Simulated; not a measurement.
# I2CeGa3, r2SCAN: a self-consistent calculation at fixed positions

Program: an electronic-structure code (development build), plane waves with its own PAW datasets. The cell is a slab in vacuum. It was generated, and needn't be a real material.

## Input

Lengths are in Å, energies in eV and positions fractional. Keys for the starting density, mixing and convergence are left out.

```yaml
crystal:
  lattice:
    - [6.194964, 0.0, 0.0]
    - [-0.010995, -4.960933, 0.0]
    - [0.0, 0.0, 20.70860831]
  atoms:
    - { symbol: I, position: [0.587167, 0.99598, 0.41045733] }
    - { symbol: I, position: [0.08112, 0.990068, 0.49107052] }
    - { symbol: Ce, position: [0.588702, 0.970248, 0.57365726] }
    - { symbol: Ga, position: [0.809355, 0.49846, 0.45891842] }
    - { symbol: Ga, position: [0.091029, 0.489051, 0.58954267] }
    - { symbol: Ga, position: [0.330491, 0.458843, 0.46327042] }
kpoints:
  mp_grid: { grid: [3, 4, 1], shift: [0.0, 0.0, 0.0] }
magnetization:
  spin_polarized: false
scf:
  occupations: { method: fermi_dirac, width: 0.0522 }
  lower_state_search: standard
hamiltonian:
  pseudopotentials: { kind: paw }
  xc: r2scan
efield:
  axis: 3
  dipole_correction: true
basis:
  ecutwfc: 500
```

## Result

- Free energy: -33014.3439 eV per cell, -5502.3907 eV per atom (its zero depends on the PAW datasets)
- Energy extrapolated to zero smearing: -33014.2651 eV per cell
- Valence electrons: 85
- k-points at the start of the run: 7
- Spin: not polarised

Electrons near each atom are the smooth valence density's integral over a sphere (radii in Å: I 1.40, Ce 1.40, Ga 1.40). The spheres may overlap, only waves up to 11 Å⁻¹ are summed, and the values aren't ionic charges.

| Atom | Electrons |
|---|---|
| I 1 | 15.12 |
| I 2 | 15.14 |
| Ce 3 | 9.20 |
| Ga 4 | 11.75 |
| Ga 5 | 11.63 |
| Ga 6 | 11.77 |

Long-wave Fourier components of the smooth valence density, as its integral over the cell times exp(-iG·r), in electrons:

| h k l | d, Å | Re | Im |
|---|---|---|---|
| 0 0 1 | 20.709 | -77.3 | -4.09 |
| 0 0 2 | 10.354 | 57.0 | 8.20 |
| 0 0 3 | 6.903 | -31.3 | -12.2 |
| 1 0 0 | 6.195 | 1.08 | -0.43 |
| 1 0 1 | 5.935 | 3.10 | 9.28 |
| 1 0 -1 | 5.935 | -7.68 | -6.84 |
| 1 0 2 | 5.316 | -3.28 | -16.1 |
| 1 0 -2 | 5.316 | 14.1 | 9.62 |
| 0 0 4 | 5.177 | 8.01 | 15.7 |
| 0 1 0 | 4.961 | 2.01 | -1.05 |
| 0 1 1 | 4.824 | -1.98 | -4.32 |
| 0 1 -1 | 4.824 | -0.67 | 6.45 |
| 1 0 3 | 4.611 | -0.41 | 18.4 |
| 1 0 -3 | 4.611 | -17.8 | -6.93 |

This state isn't known to be the ground state.
